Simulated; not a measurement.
# Bi2Sb2O8, r2SCAN: a self-consistent calculation at fixed positions

Program: an electronic-structure code (development build), plane waves with its own PAW datasets. The cell matches entry 1558107 of the Crystallography Open Database, at 0.998 times its volume per atom.

## Input

Lengths are in Å, energies in eV and positions fractional. Keys for the starting density, mixing and convergence are left out.

```yaml
crystal:
  lattice:
    - [0.0, 4.875034, 0.0]
    - [5.448038, 0.0, 0.0]
    - [-1.585505, 2.437517, -5.797687]
  atoms:
    - { symbol: Bi, position: [0.7625, 0.75, 0.5] }
    - { symbol: Bi, position: [0.2375, 0.25, 0.5] }
    - { symbol: Sb, position: [0.0, 0.0, 0.0] }
    - { symbol: Sb, position: [0.5, 0.5, 0.0] }
    - { symbol: O, position: [0.996, 0.966, 0.69] }
    - { symbol: O, position: [0.186, 0.534, 0.31] }
    - { symbol: O, position: [0.004, 0.034, 0.31] }
    - { symbol: O, position: [0.814, 0.466, 0.69] }
    - { symbol: O, position: [0.354, 0.178, 0.876] }
    - { symbol: O, position: [0.73, 0.322, 0.124] }
    - { symbol: O, position: [0.646, 0.822, 0.124] }
    - { symbol: O, position: [0.27, 0.678, 0.876] }
kpoints:
  mp_grid: { grid: [4, 4, 3], shift: [0.5, 0.5, 0.5] }
magnetization:
  spin_polarized: false
scf:
  occupations: { method: fermi_dirac, width: 0.0139 }
  lower_state_search: "off"
hamiltonian:
  pseudopotentials: { kind: paw }
  xc: r2scan
basis:
  ecutwfc: 500
```

## Result

- Free energy: -42366.3327 eV per cell, -3530.5277 eV per atom (its zero depends on the PAW datasets)
- Energy extrapolated to zero smearing: -42366.3327 eV per cell
- Valence electrons: 108
- k-points at the start of the run: 24
- Spin: not polarised

Electrons near each atom are the smooth valence density's integral over a sphere (radii in Å: Bi 1.40, Sb 1.40, O 0.95). The spheres may overlap, only waves up to 11 Å⁻¹ are summed, and the values aren't ionic charges.

| Atom | Electrons |
|---|---|
| Bi 1 | 12.75 |
| Bi 2 | 12.75 |
| Sb 3 | 13.87 |
| Sb 4 | 13.87 |
| O 5 | 5.81 |
| O 6 | 5.81 |
| O 7 | 5.81 |
| O 8 | 5.81 |
| O 9 | 5.80 |
| O 10 | 5.80 |
| O 11 | 5.80 |
| O 12 | 5.80 |

Long-wave Fourier components of the smooth valence density, as its integral over the cell times exp(-iG·r), in electrons:

| h k l | d, Å | Re | Im |
|---|---|---|---|
| 0 0 1 | 5.798 | 8.35 | 0.00 |
| 1 0 0 | 4.494 | 8.58 | 0.00 |
| 1 0 1 | 4.494 | -8.58 | 0.00 |
| 1 1 0 | 3.602 | 8.78 | 0.00 |
| 1 -1 1 | 3.602 | 8.78 | 0.00 |
| 1 1 1 | 3.255 | 35.3 | 0.00 |
| 1 -1 0 | 3.255 | 35.3 | 0.00 |
| 1 0 2 | 3.029 | 13.9 | 0.00 |
| 1 0 -1 | 3.029 | -13.9 | 0.00 |
| 0 0 2 | 2.899 | 19.3 | 0.00 |
| 1 1 -1 | 2.896 | 26.2 | 0.00 |
| 1 -1 2 | 2.896 | 26.2 | 0.00 |
| 0 2 -1 | 2.673 | 13.9 | 0.00 |
| 0 2 0 | 2.627 | 6.78 | 0.00 |

This state isn't known to be the ground state.
